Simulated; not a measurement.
# Mg2C2Ni6, PBE: a self-consistent calculation at fixed positions

Program: an electronic-structure code (development build), plane waves with its own PAW datasets. The cell is strained, with displaced atoms. It was generated, and needn't be a real material.

## Input

Lengths are in Å, energies in eV and positions fractional. Keys for the starting density, mixing and convergence are left out.

```yaml
crystal:
  lattice:
    - [3.823982, -0.003389, -3.753941]
    - [-0.082279, 3.948788, -0.078889]
    - [3.858861, -0.161168, 3.78882]
  atoms:
    - { symbol: Mg, position: [0.014013, 0.98183, 0.010825] }
    - { symbol: Mg, position: [0.469124, 0.933292, 0.468238] }
    - { symbol: C, position: [0.00562, 0.508965, 0.52482] }
    - { symbol: C, position: [0.50743, 0.493727, 0.039346] }
    - { symbol: Ni, position: [0.229824, 0.531553, 0.74716] }
    - { symbol: Ni, position: [0.766688, 0.484788, 0.209487] }
    - { symbol: Ni, position: [0.00335, 0.998199, 0.493975] }
    - { symbol: Ni, position: [0.440222, 0.021882, 0.009232] }
    - { symbol: Ni, position: [0.225308, 0.475669, 0.260562] }
    - { symbol: Ni, position: [0.746119, 0.451241, 0.789401] }
kpoints:
  mp_grid: { grid: [4, 5, 4], shift: [0.0, 0.0, 0.5] }
magnetization:
  spin_polarized: false
scf:
  occupations: { method: fermi_dirac }
  lower_state_search: "off"
hamiltonian:
  pseudopotentials: { kind: paw }
  xc: pbe
basis:
  ecutwfc: 420
```

## Result

- Free energy: -39387.2131 eV per cell, -3938.7213 eV per atom (its zero depends on the PAW datasets)
- Energy extrapolated to zero smearing: -39387.1112 eV per cell
- Valence electrons: 136
- k-points at the start of the run: 40
- Spin: not polarised

Electrons near each atom are the smooth valence density's integral over a sphere (radii in Å: Mg 1.40, C 1.06, Ni 1.38). The spheres may overlap, only waves up to 11 Å⁻¹ are summed, and the values aren't ionic charges.

| Atom | Electrons |
|---|---|
| Mg 1 | 9.43 |
| Mg 2 | 9.17 |
| C 3 | 4.18 |
| C 4 | 4.26 |
| Ni 5 | 18.26 |
| Ni 6 | 18.38 |
| Ni 7 | 18.01 |
| Ni 8 | 18.03 |
| Ni 9 | 18.43 |
| Ni 10 | 18.13 |

Long-wave Fourier components of the smooth valence density, as its integral over the cell times exp(-iG·r), in electrons:

| h k l | d, Å | Re | Im |
|---|---|---|---|
| 0 0 1 | 5.400 | 6.88 | -4.14 |
| 1 0 0 | 5.358 | 7.21 | -8.55 |
| 0 1 0 | 3.944 | -19.8 | -3.06 |
| 1 0 1 | 3.839 | -19.7 | 4.68 |
| 1 0 -1 | 3.769 | -18.2 | 4.46 |
| 0 1 -1 | 3.278 | -3.43 | -3.43 |
| 1 -1 0 | 3.177 | -9.34 | -7.41 |
| 1 1 0 | 3.175 | 2.94 | -7.23 |
| 0 1 1 | 3.099 | -6.53 | -7.92 |
| 1 -1 1 | 2.810 | -8.41 | -21.7 |
| 1 1 -1 | 2.782 | -5.85 | -15.8 |
| 0 0 2 | 2.700 | -5.95 | 0.60 |
| 1 1 1 | 2.695 | -10.3 | 2.55 |
| 2 0 0 | 2.679 | -11.0 | 4.09 |

This state isn't known to be the ground state.
